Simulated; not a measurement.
# Fe4O8H4, a composed functional: a self-consistent calculation at fixed positions

Program: an electronic-structure code (development build), plane waves with its own PAW datasets. The cell is strained, with displaced atoms. It was generated, and needn't be a real material.

## Input

Lengths are in Å, energies in eV and positions fractional. Keys for the starting density, mixing and convergence are left out.

```yaml
crystal:
  lattice:
    - [9.95599, -0.003984, 0.003975]
    - [-0.001211, 3.02292, -1.0e-05]
    - [0.001839, -1.6e-05, 4.607574]
  atoms:
    - { symbol: Fe, position: [0.852013, 0.272171, 0.068406] }
    - { symbol: Fe, position: [0.649111, 0.769147, 0.570566] }
    - { symbol: Fe, position: [0.349015, 0.239002, 0.448383] }
    - { symbol: Fe, position: [0.146578, 0.740502, 0.950657] }
    - { symbol: O, position: [0.195393, 0.282333, 0.71423] }
    - { symbol: O, position: [0.294658, 0.77924, 0.172346] }
    - { symbol: O, position: [0.701511, 0.243235, 0.796544] }
    - { symbol: O, position: [0.803611, 0.752312, 0.291315] }
    - { symbol: O, position: [0.049123, 0.285433, 0.175956] }
    - { symbol: O, position: [0.449145, 0.787265, 0.707663] }
    - { symbol: O, position: [0.552856, 0.21706, 0.285977] }
    - { symbol: O, position: [0.936806, 0.76981, 0.786967] }
    - { symbol: H, position: [0.092862, 0.284414, 0.40954] }
    - { symbol: H, position: [0.416416, 0.737954, 0.904072] }
    - { symbol: H, position: [0.567687, 0.210687, 0.08377] }
    - { symbol: H, position: [0.916165, 0.748776, 0.574855] }
kpoints:
  mp_grid: { grid: [2, 6, 4], shift: [0.0, 0.0, 0.5] }
magnetization:
  spin_polarized: false
scf:
  occupations: { method: fermi_dirac, width: 0.017 }
  lower_state_search: "off"
hamiltonian:
  pseudopotentials: { kind: paw }
  xc: { exchange: { rpw86: 0.59, b88: 0.41 }, correlation: pbe }
basis:
  ecutwfc: 420
```

## Result

- Free energy: -22623.1445 eV per cell, -1413.9465 eV per atom (its zero depends on the PAW datasets)
- Energy extrapolated to zero smearing: -22623.1362 eV per cell
- Valence electrons: 116
- k-points at the start of the run: 24
- Spin: not polarised

Electrons near each atom are the smooth valence density's integral over a sphere (radii in Å: Fe 1.40, O 0.95, H 0.66). The spheres may overlap, only waves up to 11 Å⁻¹ are summed, and the values aren't ionic charges.

| Atom | Electrons |
|---|---|
| Fe 1 | 16.23 |
| Fe 2 | 16.02 |
| Fe 3 | 15.75 |
| Fe 4 | 16.50 |
| O 5 | 5.65 |
| O 6 | 5.64 |
| O 7 | 5.64 |
| O 8 | 5.66 |
| O 9 | 5.71 |
| O 10 | 5.81 |
| O 11 | 5.82 |
| O 12 | 5.78 |
| H 13 | 0.69 |
| H 14 | 1.05 |
| H 15 | 1.12 |
| H 16 | 0.98 |

Long-wave Fourier components of the smooth valence density, as its integral over the cell times exp(-iG·r), in electrons:

| h k l | d, Å | Re | Im |
|---|---|---|---|
| 1 0 0 | 9.956 | 0.76 | 0.38 |
| 2 0 0 | 4.978 | -15.2 | 0.26 |
| 0 0 1 | 4.608 | 2.58 | 0.79 |
| 1 0 1 | 4.183 | 30.5 | -2.74 |
| 1 0 -1 | 4.180 | 30.8 | 0.51 |
| 2 0 1 | 3.383 | 15.3 | -1.45 |
| 2 0 -1 | 3.380 | -14.8 | -0.98 |
| 3 0 0 | 3.319 | -1.34 | 1.04 |
| 0 1 0 | 3.023 | 1.58 | 0.16 |
| 1 -1 0 | 2.893 | -5.08 | 0.44 |
| 1 1 0 | 2.892 | -5.92 | 0.83 |
| 3 0 1 | 2.694 | -29.6 | 1.42 |
| 3 0 -1 | 2.692 | -31.4 | -2.33 |
| 2 -1 0 | 2.585 | -17.9 | 0.54 |

This state isn't known to be the ground state.
